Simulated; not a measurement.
# PdCl, a composed functional: a self-consistent calculation at fixed positions

Program: an electronic-structure code (development build), plane waves with its own PAW datasets. The cell is a known structure type with other elements put in, then strained and with its atoms displaced. It was generated, and needn't be a real material.

## Input

Lengths are in Å, energies in eV and positions fractional. Keys for the starting density, mixing and convergence are left out.

```yaml
crystal:
  lattice:
    - [1.583074, 2.746462, 0.042359]
    - [-1.506138, 2.702043, 0.041857]
    - [0.000753, 0.072907, 4.756748]
  atoms:
    - { symbol: Pd, position: [0.341906, 0.342751, 0.462236] }
    - { symbol: Cl, position: [0.847191, 0.130772, 0.059934] }
kpoints:
  mp_grid: { grid: [7, 7, 4], shift: [0.0, 0.5, 0.5] }
magnetization:
  spin_polarized: false
scf:
  occupations: { method: methfessel_paxton, width: 0.0128 }
  lower_state_search: "off"
hamiltonian:
  pseudopotentials: { kind: paw }
  xc: { exchange: r2scan, correlation: pbesol }
basis:
  ecutwfc: 500
```

## Result

- Free energy: -8079.8836 eV per cell, -4039.9418 eV per atom (its zero depends on the PAW datasets)
- Energy extrapolated to zero smearing: -8079.8836 eV per cell
- Valence electrons: 25
- k-points at the start of the run: 98
- Spin: not polarised

Electrons near each atom are the smooth valence density's integral over a sphere (radii in Å: Pd 1.40, Cl 1.28). The spheres may overlap, only waves up to 11 Å⁻¹ are summed, and the values aren't ionic charges.

| Atom | Electrons |
|---|---|
| Pd 1 | 16.99 |
| Cl 2 | 6.22 |

Long-wave Fourier components of the smooth valence density, as its integral over the cell times exp(-iG·r), in electrons:

| h k l | d, Å | Re | Im |
|---|---|---|---|
| 0 0 1 | 4.755 | -9.50 | -5.49 |
| 1 1 0 | 2.723 | -1.34 | 10.2 |
| 1 0 0 | 2.720 | -4.19 | -6.50 |
| 0 1 0 | 2.654 | -3.82 | -10.8 |
| 1 1 1 | 2.395 | 7.90 | -8.05 |
| 0 0 2 | 2.377 | 10.1 | 2.75 |
| 1 0 1 | 2.376 | 5.00 | 10.0 |
| 1 0 -1 | 2.346 | 7.31 | 8.53 |
| 0 1 1 | 2.333 | 3.84 | 6.66 |
| 1 1 -1 | 2.332 | 3.41 | -8.00 |
| 0 1 -1 | 2.303 | 8.47 | 5.25 |
| 1 1 2 | 1.819 | -4.25 | 3.50 |
| 1 0 2 | 1.804 | 0.26 | -6.11 |
| 0 1 2 | 1.784 | -0.69 | -7.12 |

This state isn't known to be the ground state.
